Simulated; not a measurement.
# NiMn3N, a composed functional: a self-consistent calculation at fixed positions

Program: an electronic-structure code (development build), plane waves with its own PAW datasets. The cell is a known structure type with other elements put in, at an estimated volume. It was generated, and needn't be a real material.

## Input

Lengths are in Å, energies in eV and positions fractional. Keys for the starting density, mixing and convergence are left out.

```yaml
crystal:
  lattice:
    - [3.893364, 0.0, 0.0]
    - [0.0, 3.893364, 0.0]
    - [0.0, 0.0, 3.893364]
  atoms:
    - { symbol: Ni, position: [0.0, 0.0, 0.0] }
    - { symbol: Mn, position: [0.0, 0.5, 0.5] }
    - { symbol: Mn, position: [0.5, 0.0, 0.5] }
    - { symbol: Mn, position: [0.5, 0.5, 0.0] }
    - { symbol: "N", position: [0.5, 0.5, 0.5] }
kpoints:
  mp_grid: { grid: [5, 5, 5], shift: [0.0, 0.0, 0.0] }
magnetization:
  spin_polarized: false
scf:
  occupations: { method: tetrahedron }
  lower_state_search: "off"
hamiltonian:
  pseudopotentials: { kind: paw }
  xc:
    exchange: { pbe: { weight: 1.0, kappa: 0.901, mu: 0.1183 } }
    correlation: pbesol
basis:
  ecutwfc: 420
```

## Result

- Free energy: -17782.2034 eV per cell, -3556.4407 eV per atom (its zero depends on the PAW datasets)
- Valence electrons: 68
- k-points at the start of the run: 10
- Spin: not polarised

Electrons near each atom are the smooth valence density's integral over a sphere (radii in Å: Ni 1.38, Mn 1.40, N 1.02). The spheres may overlap, only waves up to 11 Å⁻¹ are summed, and the values aren't ionic charges.

| Atom | Electrons |
|---|---|
| Ni 1 | 17.49 |
| Mn 2 | 14.90 |
| Mn 3 | 14.90 |
| Mn 4 | 14.90 |
| N 5 | 5.15 |

Long-wave Fourier components of the smooth valence density, as its integral over the cell times exp(-iG·r), in electrons:

| h k l | d, Å | Re | Im |
|---|---|---|---|
| 0 0 1 | 3.893 | -0.62 | 0.00 |
| 0 1 0 | 3.893 | -0.62 | 0.00 |
| 1 0 0 | 3.893 | -0.62 | 0.00 |
| 0 1 1 | 2.753 | 6.22 | 0.00 |
| 0 1 -1 | 2.753 | 6.22 | 0.00 |
| 1 0 1 | 2.753 | 6.22 | 0.00 |
| 1 0 -1 | 2.753 | 6.22 | 0.00 |
| 1 1 0 | 2.753 | 6.22 | 0.00 |
| 1 -1 0 | 2.753 | 6.22 | 0.00 |
| 1 1 1 | 2.248 | 33.9 | 0.00 |
| 1 1 -1 | 2.248 | 33.9 | 0.00 |
| 1 -1 1 | 2.248 | 33.9 | 0.00 |
| 1 -1 -1 | 2.248 | 33.9 | 0.00 |
| 0 0 2 | 1.947 | 33.9 | 0.00 |

This state isn't known to be the ground state.
